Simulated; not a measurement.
# Sr2Pd4, revPBE with spin-orbit coupling: a self-consistent calculation at fixed positions

Program: an electronic-structure code (development build), plane waves with its own PAW datasets. The cell is a known structure type with other elements put in, at an estimated volume. It was generated, and needn't be a real material.

## Input

Lengths are in Å, energies in eV and positions fractional. Keys for the starting density, mixing and convergence are left out.

```yaml
crystal:
  lattice:
    - [0.0, 3.946043, 3.946043]
    - [3.946043, 0.0, 3.946043]
    - [3.946043, 3.946043, 0.0]
  atoms:
    - { symbol: Sr, position: [0.0, 0.0, 0.0] }
    - { symbol: Sr, position: [0.25, 0.25, 0.25] }
    - { symbol: Pd, position: [0.625, 0.625, 0.625] }
    - { symbol: Pd, position: [0.125, 0.625, 0.625] }
    - { symbol: Pd, position: [0.625, 0.625, 0.125] }
    - { symbol: Pd, position: [0.625, 0.125, 0.625] }
kpoints:
  mp_grid: { grid: [4, 4, 4], shift: [0.0, 0.0, 0.0] }
magnetization:
  noncollinear: true
  spin_orbit: true
scf:
  occupations: { method: fermi_dirac, width: 0.0153 }
hamiltonian:
  pseudopotentials: { kind: paw_fr }
  xc: revpbe
basis:
  ecutwfc: 420
```

## Result

- Free energy: -35024.6236 eV per cell, -5837.4373 eV per atom (its zero depends on the PAW datasets)
- Energy extrapolated to zero smearing: -35024.6204 eV per cell
- Valence electrons: 92
- k-points at the start of the run: 8
- Spin: spinor wavefunctions, with every site's spin moment under 0.01 μB

Electrons near each atom are the smooth valence density's integral over a sphere (radii in Å: Sr 1.40, Pd 1.40). The spheres may overlap, only waves up to 11 Å⁻¹ are summed, and the values aren't ionic charges.

| Atom | Electrons |
|---|---|
| Sr 1 | 8.11 |
| Sr 2 | 8.11 |
| Pd 3 | 17.29 |
| Pd 4 | 17.29 |
| Pd 5 | 17.29 |
| Pd 6 | 17.29 |

Long-wave Fourier components of the smooth valence density, as its integral over the cell times exp(-iG·r), in electrons:

| h k l | d, Å | Re | Im |
|---|---|---|---|
| 0 0 1 | 4.556 | -14.2 | 14.2 |
| 0 1 0 | 4.556 | -14.2 | 14.2 |
| 1 0 0 | 4.556 | -14.2 | 14.2 |
| 1 1 1 | 4.556 | -14.2 | -14.2 |
| 0 1 -1 | 2.790 | 8.35 | 0.00 |
| 1 0 -1 | 2.790 | 8.35 | 0.00 |
| 1 1 2 | 2.790 | 8.35 | 0.00 |
| 1 2 1 | 2.790 | 8.35 | 0.00 |
| 1 -1 0 | 2.790 | 8.35 | 0.00 |
| 2 1 1 | 2.790 | 8.35 | 0.00 |
| 0 1 2 | 2.380 | 16.5 | 16.5 |
| 0 2 1 | 2.380 | 16.5 | 16.5 |
| 1 0 2 | 2.380 | 16.5 | 16.5 |
| 1 1 -1 | 2.380 | 16.5 | -16.5 |

This state isn't known to be the ground state.
